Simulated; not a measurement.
# LiIrF6, PBE: a self-consistent calculation at fixed positions

Program: an electronic-structure code (development build), plane waves with its own PAW datasets. The cell is a known structure type with other elements put in, then strained and with its atoms displaced. It was generated, and needn't be a real material.

## Input

Lengths are in Å, energies in eV and positions fractional. Keys for the starting density, mixing and convergence are left out.

```yaml
crystal:
  lattice:
    - [2.513723, 4.211568, -0.034218]
    - [-2.450444, 4.175034, 0.046034]
    - [-0.093343, -2.789392, 4.393534]
  atoms:
    - { symbol: Li, position: [0.524438, 0.529447, 0.553198] }
    - { symbol: Ir, position: [0.020329, 0.931649, 0.994627] }
    - { symbol: F, position: [0.282527, 0.867791, 0.79917] }
    - { symbol: F, position: [0.635198, 0.238369, 0.742831] }
    - { symbol: F, position: [0.844271, 0.6531, 0.75486] }
    - { symbol: F, position: [0.775581, 0.127268, 0.247767] }
    - { symbol: F, position: [0.358712, 0.757249, 0.215425] }
    - { symbol: F, position: [0.104879, 0.397657, 0.294833] }
kpoints:
  mp_grid: { grid: [5, 5, 4], shift: [0.5, 0.0, 0.5] }
magnetization:
  spin_polarized: false
scf:
  occupations: { method: fermi_dirac }
  lower_state_search: "off"
hamiltonian:
  pseudopotentials: { kind: paw }
  xc: pbe
basis:
  ecutwfc: 420
```

## Result

- Free energy: -16983.2218 eV per cell, -2122.9027 eV per atom (its zero depends on the PAW datasets)
- Energy extrapolated to zero smearing: -16983.0714 eV per cell
- Valence electrons: 62
- k-points at the start of the run: 50
- Spin: not polarised

Electrons near each atom are the smooth valence density's integral over a sphere (radii in Å: Li 1.40, Ir 1.40, F 0.96). The spheres may overlap, only waves up to 11 Å⁻¹ are summed, and the values aren't ionic charges.

| Atom | Electrons |
|---|---|
| Li 1 | 4.79 |
| Ir 2 | 18.48 |
| F 3 | 6.79 |
| F 4 | 6.70 |
| F 5 | 6.99 |
| F 6 | 6.76 |
| F 7 | 7.08 |
| F 8 | 6.64 |

Long-wave Fourier components of the smooth valence density, as the integral over the cell of the density times exp(-iG·r), in electrons:

| h k l | d, Å | Re | Im |
|---|---|---|---|
| 0 0 1 | 4.396 | 11.9 | 1.23 |
| 0 1 0 | 4.074 | 9.54 | 6.63 |
| 1 0 0 | 4.055 | 9.97 | 0.06 |
| 1 1 -1 | 3.992 | 12.7 | 2.32 |
| 1 0 -1 | 3.646 | 16.7 | 0.60 |
| 1 1 0 | 3.543 | 17.4 | 1.59 |
| 0 1 -1 | 3.521 | 19.5 | 7.34 |
| 0 1 1 | 2.641 | 6.96 | 7.23 |
| 1 1 -2 | 2.588 | 4.15 | 5.64 |
| 1 0 1 | 2.583 | 2.98 | -6.07 |
| 1 -1 0 | 2.481 | -5.87 | -2.66 |
| 2 1 -1 | 2.451 | -3.85 | 0.49 |
| 1 2 -1 | 2.420 | -3.99 | 5.10 |
| 1 0 -2 | 2.275 | 2.72 | -7.61 |

This state isn't known to be the ground state.
